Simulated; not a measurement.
# Ga7P8, r2SCAN: a self-consistent calculation at fixed positions

Program: an electronic-structure code (development build), plane waves with its own PAW datasets. The cell is a crystal's, with a point defect. It was generated, and needn't be a real material.

## Input

Lengths are in Å, energies in eV and positions fractional. Keys for the starting density, mixing and convergence are left out.

```yaml
crystal:
  lattice:
    - [0.0, 5.52080228, 5.52080228]
    - [5.52080228, 0.0, 5.52080228]
    - [5.52080228, 5.52080228, 0.0]
  atoms:
    - { symbol: Ga, position: [0.0, 0.0, 0.5] }
    - { symbol: Ga, position: [0.0, 0.5, 0.0] }
    - { symbol: Ga, position: [0.0, 0.5, 0.5] }
    - { symbol: Ga, position: [0.5, 0.0, 0.0] }
    - { symbol: Ga, position: [0.5, 0.0, 0.5] }
    - { symbol: Ga, position: [0.5, 0.5, 0.0] }
    - { symbol: Ga, position: [0.5, 0.5, 0.5] }
    - { symbol: P, position: [0.131279527, 0.131279527, 0.131279527], spin: 0.5 }
    - { symbol: P, position: [0.131279527, 0.131279527, 0.606161418], spin: 0.5 }
    - { symbol: P, position: [0.131279527, 0.606161418, 0.131279527], spin: 0.5 }
    - { symbol: P, position: [0.125, 0.625, 0.625] }
    - { symbol: P, position: [0.606161418, 0.131279527, 0.131279527], spin: 0.5 }
    - { symbol: P, position: [0.625, 0.125, 0.625] }
    - { symbol: P, position: [0.625, 0.625, 0.125] }
    - { symbol: P, position: [0.625, 0.625, 0.625] }
kpoints:
  mp_grid: { grid: [3, 3, 3], shift: [0.0, 0.0, 0.0] }
magnetization:
  spin_polarized: true
scf:
  occupations: { method: fermi_dirac }
hamiltonian:
  pseudopotentials: { kind: paw }
  xc: r2scan
basis:
  ecutwfc: 500
total_charge: -1
```

## Result

- Free energy: -32602.9010 eV per cell, -2173.5267 eV per atom (its zero depends on the PAW datasets)
- Energy extrapolated to zero smearing: -32602.8661 eV per cell
- Valence electrons: 132
- k-points at the start of the run: 4
- Spin: collinear
- Total spin moment of the cell: about 1.8 μB

Electrons near each atom are the smooth valence density's integral over a sphere (radii in Å: Ga 1.40, P 1.39). The spheres may overlap, only waves up to 11 Å⁻¹ are summed, and the values aren't ionic charges. The spin moments are the program's own, from other spheres that don't overlap.

| Atom | Electrons | Spin moment, μB |
|---|---|---|
| Ga 1 | 12.27 | 0.00 |
| Ga 2 | 12.27 | 0.00 |
| Ga 3 | 12.27 | 0.00 |
| Ga 4 | 12.27 | 0.00 |
| Ga 5 | 12.27 | 0.00 |
| Ga 6 | 12.27 | 0.00 |
| Ga 7 | 12.24 | 0.00 |
| P 8 | 4.50 | 0.25 |
| P 9 | 4.50 | 0.25 |
| P 10 | 4.50 | 0.25 |
| P 11 | 4.66 | 0.00 |
| P 12 | 4.50 | 0.25 |
| P 13 | 4.66 | 0.00 |
| P 14 | 4.66 | 0.00 |
| P 15 | 4.66 | 0.00 |

Long-wave Fourier components of the smooth valence density, as its integral over the cell times exp(-iG·r), in electrons:

| h k l | d, Å | Re | Im |
|---|---|---|---|
| 0 0 1 | 6.375 | -12.2 | -0.78 |
| 0 1 0 | 6.375 | -12.2 | -0.78 |
| 1 0 0 | 6.375 | -12.2 | -0.78 |
| 1 1 1 | 6.375 | -12.2 | 0.78 |
| 0 1 1 | 5.521 | -12.5 | 0.00 |
| 1 0 1 | 5.521 | -12.5 | 0.00 |
| 1 1 0 | 5.521 | -12.5 | 0.00 |
| 0 1 -1 | 3.904 | -10.0 | 0.00 |
| 1 0 -1 | 3.904 | -10.0 | 0.00 |
| 1 1 2 | 3.904 | -10.0 | 0.00 |
| 1 2 1 | 3.904 | -10.0 | 0.00 |
| 1 -1 0 | 3.904 | -10.0 | 0.00 |
| 2 1 1 | 3.904 | -10.0 | 0.00 |
| 0 1 2 | 3.329 | -9.56 | 0.26 |

This state isn't known to be the ground state.
